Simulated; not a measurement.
# Pd5IAl, a composed functional: a self-consistent calculation at fixed positions

Program: an electronic-structure code (development build), plane waves with its own PAW datasets. The cell is a crystal's, with a point defect. It was generated, and needn't be a real material.

## Input

Lengths are in Å, energies in eV and positions fractional. Keys for the starting density, mixing and convergence are left out.

```yaml
crystal:
  lattice:
    - [-0.006824, 4.106231, 0.005493]
    - [4.080861, -0.006824, -0.001356]
    - [2.040291, 2.036446, -9.839454]
  atoms:
    - { symbol: Pd, position: [0.999599, 0.003089, 0.000922] }
    - { symbol: I, position: [0.177466, 0.169956, 0.640131] }
    - { symbol: Pd, position: [0.58367, 0.073326, 0.822247] }
    - { symbol: Pd, position: [0.091687, 0.585123, 0.821048] }
    - { symbol: Pd, position: [0.405693, 0.907296, 0.173407] }
    - { symbol: Pd, position: [0.922644, 0.411371, 0.170304] }
    - { symbol: Al, position: [0.492017, 0.497413, 0.996868] }
kpoints:
  mp_grid: { grid: [5, 5, 2], shift: [0.5, 0.0, 0.0] }
magnetization:
  spin_polarized: false
scf:
  occupations: { method: fermi_dirac }
  lower_state_search: "off"
hamiltonian:
  pseudopotentials: { kind: paw }
  xc: { exchange: r2scan, correlation: pbe }
total_charge: 2
basis:
  ecutwfc: 500
```

## Result

- Free energy: -43015.1633 eV per cell, -6145.0233 eV per atom (its zero depends on the PAW datasets)
- Energy extrapolated to zero smearing: -43015.0809 eV per cell
- Valence electrons: 108
- k-points at the start of the run: 26
- Spin: not polarised

Electrons near each atom are the smooth valence density's integral over a sphere (radii in Å: Pd 1.40, I 1.40, Al 1.40). The spheres may overlap, only waves up to 11 Å⁻¹ are summed, and the values aren't ionic charges.

| Atom | Electrons |
|---|---|
| Pd 1 | 17.32 |
| I 2 | 14.89 |
| Pd 3 | 17.22 |
| Pd 4 | 17.23 |
| Pd 5 | 17.06 |
| Pd 6 | 17.08 |
| Al 7 | 2.02 |

Long-wave Fourier components of the smooth valence density, as its integral over the cell times exp(-iG·r), in electrons:

| h k l | d, Å | Re | Im |
|---|---|---|---|
| 0 0 1 | 9.841 | 40.7 | 12.9 |
| 0 0 2 | 4.921 | -21.2 | -14.9 |
| 1 0 0 | 4.022 | 18.6 | -12.9 |
| 1 0 1 | 4.018 | 17.5 | 9.44 |
| 0 1 1 | 3.996 | 16.8 | 11.8 |
| 0 1 0 | 3.995 | 19.0 | -9.76 |
| 1 0 -1 | 3.485 | 2.12 | 2.75 |
| 1 0 2 | 3.477 | 0.90 | -2.96 |
| 0 1 2 | 3.466 | 0.55 | -3.93 |
| 0 1 -1 | 3.464 | 1.62 | 1.75 |
| 0 0 3 | 3.280 | -26.6 | 1.59 |
| 1 -1 0 | 2.899 | -23.7 | 1.71 |
| 1 1 1 | 2.890 | -23.6 | -1.74 |
| 1 0 -2 | 2.845 | 18.9 | 8.11 |

This state isn't known to be the ground state.
